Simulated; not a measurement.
# F2Tm2S2, a composed functional +U: a self-consistent calculation at fixed positions

Program: an electronic-structure code (development build), plane waves with its own PAW datasets. The cell is a known structure type with other elements put in, then strained and with its atoms displaced. It was generated, and needn't be a real material.

## Input

Lengths are in Å, energies in eV and positions fractional. Keys for the starting density, mixing and convergence are left out.

```yaml
crystal:
  lattice:
    - [3.986333, -0.009095, -0.002047]
    - [-0.009095, 3.98206, -0.00375]
    - [-0.003531, -0.00647, 6.878405]
  atoms:
    - { symbol: F, position: [0.720347, 0.292474, 0.027201] }
    - { symbol: F, position: [0.243375, 0.778403, 0.987473] }
    - { symbol: Tm, position: [0.19052, 0.21408, 0.206509] }
    - { symbol: Tm, position: [0.7452, 0.812577, 0.791454] }
    - { symbol: S, position: [0.288095, 0.219579, 0.641646] }
    - { symbol: S, position: [0.723997, 0.723728, 0.364624] }
kpoints:
  mp_grid: { grid: [5, 5, 3], shift: [0.5, 0.5, 0.0] }
magnetization:
  spin_polarized: false
scf:
  occupations: { method: fermi_dirac }
hamiltonian:
  pseudopotentials: { kind: paw }
  xc: { exchange: r2scan, correlation: pbesol }
  hubbard:
    projectors: all-electron-ortho-atomic
    sites: [{ species: Tm, l: f, u_eff: 3.03 }]
basis:
  ecutwfc: 500
```

## Result

- Free energy: -29316.1920 eV per cell, -4886.0320 eV per atom (its zero depends on the PAW datasets)
- Energy extrapolated to zero smearing: -29316.1026 eV per cell
- Valence electrons: 72
- k-points at the start of the run: 38
- Spin: not polarised

Electrons near each atom are the smooth valence density's integral over a sphere (radii in Å: F 0.96, Tm 1.40, S 1.32). The spheres may overlap, only waves up to 11 Å⁻¹ are summed, and the values aren't ionic charges.

| Atom | Electrons |
|---|---|
| F 1 | 6.77 |
| F 2 | 6.77 |
| Tm 3 | 20.59 |
| Tm 4 | 20.60 |
| S 5 | 5.33 |
| S 6 | 5.30 |

Eigenvalues of the Hubbard occupation matrices (for one spin):

- Tm 3 4f: 0.18 1.00 1.00 1.00 1.00 1.00 1.00
- Tm 4 4f: 0.18 1.00 1.00 1.00 1.00 1.00 1.00

Long-wave Fourier components of the smooth valence density, as its integral over the cell times exp(-iG·r), in electrons:

| h k l | d, Å | Re | Im |
|---|---|---|---|
| 0 0 1 | 6.878 | 17.4 | -0.41 |
| 1 0 0 | 3.986 | 3.55 | 1.19 |
| 0 1 0 | 3.982 | 10.5 | -0.77 |
| 1 0 -1 | 3.450 | 26.4 | 6.25 |
| 0 1 -1 | 3.449 | 29.3 | -4.25 |
| 1 0 1 | 3.447 | -23.4 | -6.64 |
| 0 1 1 | 3.443 | -25.0 | 3.53 |
| 0 0 2 | 3.439 | -18.9 | -1.38 |
| 1 -1 0 | 2.824 | 23.2 | 3.93 |
| 1 1 0 | 2.811 | -20.5 | -4.95 |
| 1 -1 1 | 2.613 | -7.95 | -1.41 |
| 1 -1 -1 | 2.612 | -1.38 | 0.03 |
| 1 0 -2 | 2.605 | 10.8 | 1.25 |
| 0 1 -2 | 2.605 | 12.1 | 0.00 |

This state isn't known to be the ground state.
